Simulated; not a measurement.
# Cs2AgAuCl6, PBE: a self-consistent calculation at fixed positions

Program: an electronic-structure code (development build), plane waves with its own PAW datasets. The cell is disordered. It was generated, and needn't be a real material.

## Input

Lengths are in Å, energies in eV and positions fractional. Keys for the starting density, mixing and convergence are left out.

```yaml
crystal:
  lattice:
    - [6.528428, -1.423413, 0.822331]
    - [1.040859, 8.072514, 2.095619]
    - [0.596858, -0.527204, 5.298672]
  atoms:
    - { symbol: Cs, position: [0.693853, 0.755466, 0.108527] }
    - { symbol: Cs, position: [0.513597, 0.231629, 0.028481] }
    - { symbol: Ag, position: [0.996459, 0.365786, 0.552551] }
    - { symbol: Au, position: [0.965928, 0.04039, 0.385198] }
    - { symbol: Cl, position: [0.186683, 0.841794, 0.775236] }
    - { symbol: Cl, position: [0.193673, 0.669614, 0.450111] }
    - { symbol: Cl, position: [0.970636, 0.385432, 0.059064] }
    - { symbol: Cl, position: [0.260119, 0.587067, 0.007762] }
    - { symbol: Cl, position: [0.401044, 0.441502, 0.512283] }
    - { symbol: Cl, position: [0.237374, 0.128857, 0.64041] }
kpoints:
  mp_grid: { grid: [3, 3, 4], shift: [0.0, 0.5, 0.0] }
magnetization:
  spin_polarized: false
scf:
  occupations: { method: fermi_dirac }
  lower_state_search: "off"
hamiltonian:
  pseudopotentials: { kind: paw }
  xc: pbe
basis:
  ecutwfc: 420
```

## Result

- Free energy: -38559.7130 eV per cell, -3855.9713 eV per atom (its zero depends on the PAW datasets)
- Energy extrapolated to zero smearing: -38559.5996 eV per cell
- Valence electrons: 98
- k-points at the start of the run: 19
- Spin: not polarised

Electrons near each atom are the smooth valence density's integral over a sphere (radii in Å: Cs 1.40, Ag 1.40, Au 1.40, Cl 1.28). The spheres may overlap, only waves up to 11 Å⁻¹ are summed, and the values aren't ionic charges.

| Atom | Electrons |
|---|---|
| Cs 1 | 6.69 |
| Cs 2 | 6.71 |
| Ag 3 | 17.88 |
| Au 4 | 17.66 |
| Cl 5 | 6.13 |
| Cl 6 | 6.17 |
| Cl 7 | 6.20 |
| Cl 8 | 6.19 |
| Cl 9 | 6.23 |
| Cl 10 | 6.17 |

Long-wave Fourier components of the smooth valence density, as the integral over the cell of the density times exp(-iG·r), in electrons:

| h k l | d, Å | Re | Im |
|---|---|---|---|
| 0 1 0 | 8.248 | -5.08 | -14.7 |
| 1 0 0 | 6.487 | 30.2 | -14.7 |
| 1 -1 0 | 5.362 | 1.38 | 17.6 |
| 0 0 1 | 5.099 | -19.7 | -4.01 |
| 1 1 0 | 4.872 | 7.87 | -5.05 |
| 0 1 1 | 4.748 | -0.45 | 7.30 |
| 1 0 1 | 4.644 | -12.8 | 4.40 |
| 1 1 1 | 4.228 | -1.94 | 2.22 |
| 0 2 0 | 4.124 | 3.11 | 6.45 |
| 0 1 -1 | 4.017 | -5.42 | 18.1 |
| 1 -1 1 | 3.887 | 1.75 | -22.7 |
| 1 -2 0 | 3.647 | 17.9 | -12.1 |
| 1 0 -1 | 3.579 | -32.8 | 8.60 |
| 0 2 1 | 3.543 | -22.2 | -11.2 |

This state isn't known to be the ground state.
